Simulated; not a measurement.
# Pd2Sb2, PBE: a self-consistent calculation at fixed positions

Program: an electronic-structure code (development build), plane waves with its own PAW datasets. The cell is a known structure type with other elements put in, then strained and with its atoms displaced. It was generated, and needn't be a real material.

## Input

Lengths are in Å, energies in eV and positions fractional. Keys for the starting density, mixing and convergence are left out.

```yaml
crystal:
  lattice:
    - [4.050772, 0.076962, 0.048776]
    - [-1.958734, 3.527018, -0.066096]
    - [0.063663, -0.062858, 5.265913]
  atoms:
    - { symbol: Pd, position: [0.980536, 0.980518, 0.01407] }
    - { symbol: Pd, position: [0.996309, 0.037721, 0.516994] }
    - { symbol: Sb, position: [0.306664, 0.679365, 0.270282] }
    - { symbol: Sb, position: [0.700158, 0.367926, 0.74328] }
kpoints:
  mp_grid: { grid: [5, 5, 4], shift: [0.0, 0.0, 0.5] }
magnetization:
  spin_polarized: false
scf:
  occupations: { method: cold, width: 0.0819 }
  lower_state_search: "off"
hamiltonian:
  pseudopotentials: { kind: paw }
  xc: pbe
basis:
  ecutwfc: 420
```

## Result

- Free energy: -26915.5636 eV per cell, -6728.8909 eV per atom (its zero depends on the PAW datasets)
- Energy extrapolated to zero smearing: -26915.5643 eV per cell
- Valence electrons: 66
- k-points at the start of the run: 50
- Spin: not polarised

Electrons near each atom are the smooth valence density's integral over a sphere (radii in Å: Pd 1.40, Sb 1.40). The spheres may overlap, only waves up to 11 Å⁻¹ are summed, and the values aren't ionic charges.

| Atom | Electrons |
|---|---|
| Pd 1 | 17.59 |
| Pd 2 | 17.73 |
| Sb 3 | 13.23 |
| Sb 4 | 13.28 |

Long-wave Fourier components of the smooth valence density, as its integral over the cell times exp(-iG·r), in electrons:

| h k l | d, Å | Re | Im |
|---|---|---|---|
| 0 0 1 | 5.264 | -2.03 | 0.37 |
| 1 0 0 | 3.579 | 19.5 | 2.05 |
| 0 1 0 | 3.563 | 14.7 | 0.19 |
| 1 -1 0 | 3.463 | 13.6 | 1.82 |
| 0 1 -1 | 2.984 | -13.8 | 5.42 |
| 1 0 1 | 2.973 | -15.9 | 2.39 |
| 1 0 -1 | 2.946 | 16.7 | 1.27 |
| 1 -1 1 | 2.938 | 14.8 | -1.55 |
| 0 1 1 | 2.918 | 15.5 | 1.40 |
| 1 -1 -1 | 2.850 | -11.7 | -5.19 |
| 0 0 2 | 2.632 | 4.90 | -2.72 |
| 0 1 -2 | 2.142 | 24.7 | 1.69 |
| 1 0 2 | 2.130 | 22.1 | -2.62 |
| 1 -1 2 | 2.130 | 21.8 | -0.79 |

This state isn't known to be the ground state.
